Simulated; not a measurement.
# PdO4Sm2, PBE: a self-consistent calculation at fixed positions

Program: an electronic-structure code (development build), plane waves with its own PAW datasets. The cell is a known structure type with other elements put in, then strained and with its atoms displaced. It was generated, and needn't be a real material.

## Input

Lengths are in Å, energies in eV and positions fractional. Keys for the starting density, mixing and convergence are left out.

```yaml
crystal:
  lattice:
    - [-0.00313, 4.023816, -0.006185]
    - [4.039401, -0.00313, -0.001148]
    - [2.019888, 2.019781, -6.178092]
  atoms:
    - { symbol: Pd, position: [0.008141, 0.026961, 0.97904] }
    - { symbol: O, position: [0.507161, 0.960543, 0.006127] }
    - { symbol: O, position: [0.994962, 0.49873, 0.993046] }
    - { symbol: O, position: [0.718789, 0.252625, 0.495384] }
    - { symbol: O, position: [0.210728, 0.762151, 0.512429] }
    - { symbol: Sm, position: [0.367738, 0.3675, 0.287607] }
    - { symbol: Sm, position: [0.626134, 0.652217, 0.698227] }
kpoints:
  mp_grid: { grid: [5, 5, 3], shift: [0.0, 0.0, 0.5] }
magnetization:
  spin_polarized: false
scf:
  occupations: { method: fermi_dirac }
  lower_state_search: "off"
hamiltonian:
  pseudopotentials: { kind: paw }
  xc: pbe
basis:
  ecutwfc: 420
```

## Result

- Free energy: -25729.5048 eV per cell, -3675.6435 eV per atom (its zero depends on the PAW datasets)
- Energy extrapolated to zero smearing: -25728.7855 eV per cell
- Valence electrons: 74
- k-points at the start of the run: 38
- Spin: not polarised

Electrons near each atom are the smooth valence density's integral over a sphere (radii in Å: Pd 1.40, O 0.95, Sm 1.40). The spheres may overlap, only waves up to 11 Å⁻¹ are summed, and the values aren't ionic charges.

| Atom | Electrons |
|---|---|
| Pd 1 | 17.66 |
| O 2 | 5.65 |
| O 3 | 5.66 |
| O 4 | 5.64 |
| O 5 | 5.63 |
| Sm 6 | 13.64 |
| Sm 7 | 13.68 |

Long-wave Fourier components of the smooth valence density, as its integral over the cell times exp(-iG·r), in electrons:

| h k l | d, Å | Re | Im |
|---|---|---|---|
| 0 0 1 | 6.174 | 8.34 | 2.10 |
| 0 1 1 | 3.840 | 0.41 | 0.58 |
| 0 1 0 | 3.839 | 0.30 | -0.27 |
| 1 0 1 | 3.829 | 3.14 | 1.28 |
| 1 0 0 | 3.822 | -0.73 | -0.56 |
| 0 0 2 | 3.087 | 14.6 | 1.30 |
| 0 1 2 | 2.884 | 28.0 | 1.70 |
| 0 1 -1 | 2.882 | 26.0 | -3.56 |
| 1 0 2 | 2.882 | 26.2 | 5.03 |
| 1 0 -1 | 2.873 | 25.0 | -2.60 |
| 1 -1 0 | 2.853 | 10.5 | 1.49 |
| 1 1 1 | 2.849 | 10.1 | -3.39 |
| 1 -1 1 | 2.592 | 4.79 | 4.91 |
| 1 1 2 | 2.589 | 4.16 | 0.14 |

This state isn't known to be the ground state.
